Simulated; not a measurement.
# Si2Sn2P4O4Tl2Al2, r2SCAN: a self-consistent calculation at fixed positions

Program: an electronic-structure code (development build), plane waves with its own PAW datasets. The cell is a stack of two films. It was generated, and needn't be a real material.

## Input

Lengths are in Å, energies in eV and positions fractional. Keys for the starting density, mixing and convergence are left out.

```yaml
crystal:
  lattice:
    - [6.12806, 0.06366, 0.042719]
    - [2.462622, -5.167568, 0.030447]
    - [0.070892, -0.026155, 10.410513]
  atoms:
    - { symbol: Si, position: [0.529744, 0.425153, 0.243299] }
    - { symbol: Si, position: [0.938021, 0.711422, 0.106953] }
    - { symbol: Sn, position: [0.751799, 0.83024, 0.531222] }
    - { symbol: Sn, position: [0.164084, 0.097204, 0.386113] }
    - { symbol: P, position: [0.236405, 0.33254, 0.17138] }
    - { symbol: P, position: [0.83126, 0.02168, 0.312012] }
    - { symbol: P, position: [0.432208, 0.706154, 0.449913] }
    - { symbol: P, position: [0.642074, 0.604068, 0.045347] }
    - { symbol: O, position: [0.704065, 0.791269, 0.709651] }
    - { symbol: O, position: [0.18485, 0.761735, 0.702764] }
    - { symbol: O, position: [0.035139, 0.64121, 0.90071] }
    - { symbol: O, position: [0.185726, 0.311955, 0.708386] }
    - { symbol: Tl, position: [0.385609, 0.956343, 0.944937] }
    - { symbol: Tl, position: [0.698732, 0.323798, 0.848289] }
    - { symbol: Al, position: [0.361381, 0.977291, 0.652347] }
    - { symbol: Al, position: [0.037066, 0.632437, 0.757846] }
kpoints:
  mp_grid: { grid: [3, 4, 2], shift: [0.5, 0.0, 0.5] }
magnetization:
  spin_polarized: false
scf:
  occupations: { method: fermi_dirac }
  lower_state_search: "off"
hamiltonian:
  pseudopotentials: { kind: paw }
  xc: r2scan
basis:
  ecutwfc: 500
```

## Result

- Free energy: -42658.8579 eV per cell, -2666.1786 eV per atom (its zero depends on the PAW datasets)
- Energy extrapolated to zero smearing: -42658.7680 eV per cell
- Valence electrons: 112
- k-points at the start of the run: 12
- Spin: not polarised

Electrons near each atom are the smooth valence density's integral over a sphere (radii in Å: Si 1.40, Sn 1.40, P 1.39, O 0.95, Tl 1.40, Al 1.40). The spheres may overlap, only waves up to 11 Å⁻¹ are summed, and the values aren't ionic charges.

| Atom | Electrons |
|---|---|
| Si 1 | 3.29 |
| Si 2 | 3.22 |
| Sn 3 | 12.59 |
| Sn 4 | 12.48 |
| P 5 | 4.60 |
| P 6 | 4.52 |
| P 7 | 4.70 |
| P 8 | 4.92 |
| O 9 | 5.81 |
| O 10 | 5.86 |
| O 11 | 5.81 |
| O 12 | 5.75 |
| Tl 13 | 11.42 |
| Tl 14 | 11.23 |
| Al 15 | 2.63 |
| Al 16 | 6.50 |

Long-wave Fourier components of the smooth valence density, as its integral over the cell times exp(-iG·r), in electrons:

| h k l | d, Å | Re | Im |
|---|---|---|---|
| 0 0 1 | 10.410 | -2.29 | 16.4 |
| 1 0 0 | 5.559 | 0.16 | -1.15 |
| 0 0 2 | 5.205 | 1.22 | 15.5 |
| 0 1 0 | 5.193 | 11.6 | 11.7 |
| 1 1 0 | 4.982 | -13.6 | -8.00 |
| 1 0 1 | 4.925 | -12.9 | -2.66 |
| 1 0 -1 | 4.883 | -1.10 | 0.14 |
| 0 1 1 | 4.656 | -22.9 | -11.4 |
| 0 1 -1 | 4.637 | -3.50 | -0.41 |
| 1 1 1 | 4.519 | -0.46 | -5.49 |
| 1 1 -1 | 4.469 | 10.2 | 3.65 |
| 1 0 2 | 3.819 | -2.87 | 6.28 |
| 1 0 -2 | 3.780 | -11.2 | 3.97 |
| 0 1 2 | 3.686 | 22.6 | 20.9 |

This state isn't known to be the ground state.
